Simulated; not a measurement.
# HCl, r2SCAN: a self-consistent calculation at fixed positions

Program: an electronic-structure code (development build), plane waves with its own PAW datasets. The cell matches entry 1010387 of the Crystallography Open Database, at 1.017 times its volume per atom.

## Input

Lengths are in Å, energies in eV and positions fractional. Keys for the starting density, mixing and convergence are left out.

```yaml
crystal:
  lattice:
    - [0.0, 2.744997, 2.744997]
    - [2.744997, 0.0, 2.744997]
    - [2.744997, 2.744997, 0.0]
  atoms:
    - { symbol: H, position: [0.0, 0.0, 0.0] }
    - { symbol: Cl, position: [0.5, 0.5, 0.5] }
kpoints:
  mp_grid: { grid: [6, 6, 6], shift: [0.0, 0.0, 0.0] }
magnetization:
  spin_polarized: false
scf:
  occupations: { method: fermi_dirac, width: 0.113 }
  lower_state_search: "off"
hamiltonian:
  pseudopotentials: { kind: paw }
  xc: r2scan
basis:
  ecutwfc: 500
```

## Result

- Free energy: -1097.0375 eV per cell, -548.5188 eV per atom (its zero depends on the PAW datasets)
- Energy extrapolated to zero smearing: -1097.0279 eV per cell
- Valence electrons: 8
- k-points at the start of the run: 16
- Spin: not polarised

Electrons near each atom are the smooth valence density's integral over a sphere (radii in Å: H 0.66, Cl 1.28). The spheres may overlap, only waves up to 11 Å⁻¹ are summed, and the values aren't ionic charges.

| Atom | Electrons |
|---|---|
| H 1 | 0.28 |
| Cl 2 | 5.94 |

Long-wave Fourier components of the smooth valence density, as its integral over the cell times exp(-iG·r), in electrons:

| h k l | d, Å | Re | Im |
|---|---|---|---|
| 0 0 1 | 3.170 | -3.28 | 0.00 |
| 0 1 0 | 3.170 | -3.28 | 0.00 |
| 1 0 0 | 3.170 | -3.28 | 0.00 |
| 1 1 1 | 3.170 | -3.28 | 0.00 |
| 0 1 1 | 2.745 | 3.30 | 0.00 |
| 1 0 1 | 2.745 | 3.30 | 0.00 |
| 1 1 0 | 2.745 | 3.30 | 0.00 |
| 0 1 -1 | 1.941 | 1.39 | 0.00 |
| 1 0 -1 | 1.941 | 1.39 | 0.00 |
| 1 1 2 | 1.941 | 1.39 | 0.00 |
| 1 2 1 | 1.941 | 1.39 | 0.00 |
| 1 -1 0 | 1.941 | 1.39 | 0.00 |
| 2 1 1 | 1.941 | 1.39 | 0.00 |
| 0 1 2 | 1.655 | -0.42 | 0.00 |

This state isn't known to be the ground state.
